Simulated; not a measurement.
# C6Al4Zr3, PBE: a self-consistent calculation at fixed positions

Program: an electronic-structure code (development build), plane waves with its own PAW datasets. The cell is strained, with displaced atoms. It was generated, and needn't be a real material.

## Input

Lengths are in Å, energies in eV and positions fractional. Keys for the starting density, mixing and convergence are left out.

```yaml
crystal:
  lattice:
    - [1.671307, 2.940184, -0.006348]
    - [-1.702677, 2.958295, -0.030203]
    - [0.127826, -2.069995, 16.874976]
  atoms:
    - { symbol: C, position: [0.000951, 0.996096, 0.999709] }
    - { symbol: Al, position: [0.535066, 0.54407, 0.607415] }
    - { symbol: C, position: [0.381269, 0.39126, 0.16435] }
    - { symbol: Zr, position: [0.921052, 0.904147, 0.754349] }
    - { symbol: C, position: [0.213085, 0.216786, 0.657784] }
    - { symbol: Al, position: [0.434812, 0.447985, 0.342265] }
    - { symbol: C, position: [0.613183, 0.599408, 0.82645] }
    - { symbol: C, position: [0.502171, 0.481568, 0.492289] }
    - { symbol: Al, position: [0.075976, 0.07346, 0.216803] }
    - { symbol: C, position: [0.123219, 0.110479, 0.334839] }
    - { symbol: Al, position: [0.149289, 0.150671, 0.463437] }
    - { symbol: Zr, position: [0.30325, 0.308707, 0.914868] }
    - { symbol: Zr, position: [0.7108, 0.685898, 0.076474] }
kpoints:
  mp_grid: { grid: [6, 6, 1], shift: [0.5, 0.0, 0.5] }
magnetization:
  spin_polarized: false
scf:
  occupations: { method: fermi_dirac }
  lower_state_search: "off"
hamiltonian:
  pseudopotentials: { kind: paw }
  xc: pbe
basis:
  ecutwfc: 420
```

## Result

- Free energy: -16212.2463 eV per cell, -1247.0959 eV per atom (its zero depends on the PAW datasets)
- Energy extrapolated to zero smearing: -16212.1957 eV per cell
- Valence electrons: 72
- k-points at the start of the run: 18
- Spin: not polarised

Electrons near each atom are the smooth valence density's integral over a sphere (radii in Å: C 1.06, Al 1.40, Zr 1.40). The spheres may overlap, only waves up to 11 Å⁻¹ are summed, and the values aren't ionic charges.

| Atom | Electrons |
|---|---|
| C 1 | 3.78 |
| Al 2 | 2.63 |
| C 3 | 3.79 |
| Zr 4 | 10.12 |
| C 5 | 3.74 |
| Al 6 | 2.87 |
| C 7 | 3.79 |
| C 8 | 3.95 |
| Al 9 | 2.63 |
| C 10 | 4.09 |
| Al 11 | 2.76 |
| Zr 12 | 10.08 |
| Zr 13 | 10.15 |

Long-wave Fourier components of the smooth valence density, as its integral over the cell times exp(-iG·r), in electrons:

| h k l | d, Å | Re | Im |
|---|---|---|---|
| 0 0 1 | 16.861 | 14.4 | 8.02 |
| 0 0 2 | 8.430 | 0.39 | 1.17 |
| 0 0 3 | 5.620 | 0.26 | -8.33 |
| 0 0 4 | 4.215 | 0.17 | -1.31 |
| 0 0 5 | 3.372 | -8.13 | 4.33 |
| 1 1 -1 | 2.946 | -0.80 | 2.14 |
| 0 1 0 | 2.934 | -1.25 | -1.73 |
| 0 1 -1 | 2.928 | -1.01 | -0.35 |
| 1 1 0 | 2.925 | -1.70 | 1.50 |
| 1 0 0 | 2.911 | 0.27 | -1.89 |
| 1 0 -1 | 2.894 | -0.25 | -0.68 |
| 1 1 -2 | 2.880 | -1.02 | -5.69 |
| 0 1 1 | 2.854 | -1.98 | 5.68 |
| 1 0 1 | 2.844 | -0.62 | 5.75 |

This state isn't known to be the ground state.
